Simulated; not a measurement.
# CNH5, HSE06: a self-consistent calculation at fixed positions

Program: an electronic-structure code (development build), plane waves with its own PAW datasets. The system is an isolated atom, molecule or cluster in a periodic box.

## Input

Lengths are in Å, energies in eV and positions fractional. Keys for the starting density, mixing and convergence are left out.

```yaml
crystal:
  lattice:
    - [10.305944, 0.0, 0.0]
    - [0.0, 11.345879, 0.0]
    - [0.0, 0.0, 10.795087]
  atoms:
    - { symbol: C, position: [0.486248838, 0.557891455, 0.528988841] }
    - { symbol: "N", position: [0.444341839, 0.444823281, 0.488195069] }
    - { symbol: H, position: [0.579015417, 0.554323506, 0.568424428] }
    - { symbol: H, position: [0.488468359, 0.617601821, 0.456399044] }
    - { symbol: H, position: [0.420984583, 0.58874085, 0.598090929] }
    - { symbol: H, position: [0.503082446, 0.382398179, 0.539981251] }
    - { symbol: H, position: [0.474879533, 0.435414569, 0.401909071] }
kpoints:
  mp_grid: { grid: [1, 1, 1], shift: [0, 0, 0] }
magnetization:
  spin_polarized: false
scf:
  occupations: { method: fermi_dirac, width: 0.0324 }
hamiltonian:
  pseudopotentials: { kind: paw }
  xc: hse06
basis:
  ecutwfc: 420
```

## Result

- Free energy: -715.2245 eV per cell, -102.1749 eV per atom (its zero depends on the PAW datasets)
- Valence electrons: 14
- k-points at the start of the run: 1
- Spin: not polarised

Electrons near each atom are the smooth valence density's integral over a sphere (radii in Å: C 1.06, N 1.02, H 0.66). The spheres may overlap, only waves up to 11 Å⁻¹ are summed, and the values aren't ionic charges.

| Atom | Electrons |
|---|---|
| C 1 | 4.94 |
| N 2 | 5.50 |
| H 3 | 0.95 |
| H 4 | 0.96 |
| H 5 | 0.93 |
| H 6 | 0.86 |
| H 7 | 1.03 |

Long-wave Fourier components of the smooth valence density, as its integral over the cell times exp(-iG·r), in electrons:

| h k l | d, Å | Re | Im |
|---|---|---|---|
| 0 1 0 | 11.346 | -12.2 | 0.16 |
| 0 0 1 | 10.795 | -13.0 | 0.73 |
| 1 0 0 | 10.306 | -12.8 | -2.35 |
| 0 1 1 | 7.821 | 10.7 | -0.69 |
| 0 1 -1 | 7.821 | 12.0 | 0.57 |
| 1 1 0 | 7.629 | 10.8 | 1.89 |
| 1 -1 0 | 7.629 | 11.7 | 2.25 |
| 1 0 1 | 7.454 | 11.8 | 1.56 |
| 1 0 -1 | 7.454 | 12.0 | 2.82 |
| 1 1 1 | 6.230 | -9.27 | -1.15 |
| 1 1 -1 | 6.230 | -10.7 | -2.53 |
| 1 -1 1 | 6.230 | -11.4 | -1.63 |
| 1 -1 -1 | 6.230 | -10.4 | -2.43 |
| 0 2 0 | 5.673 | 7.89 | -0.12 |

This state isn't known to be the ground state.
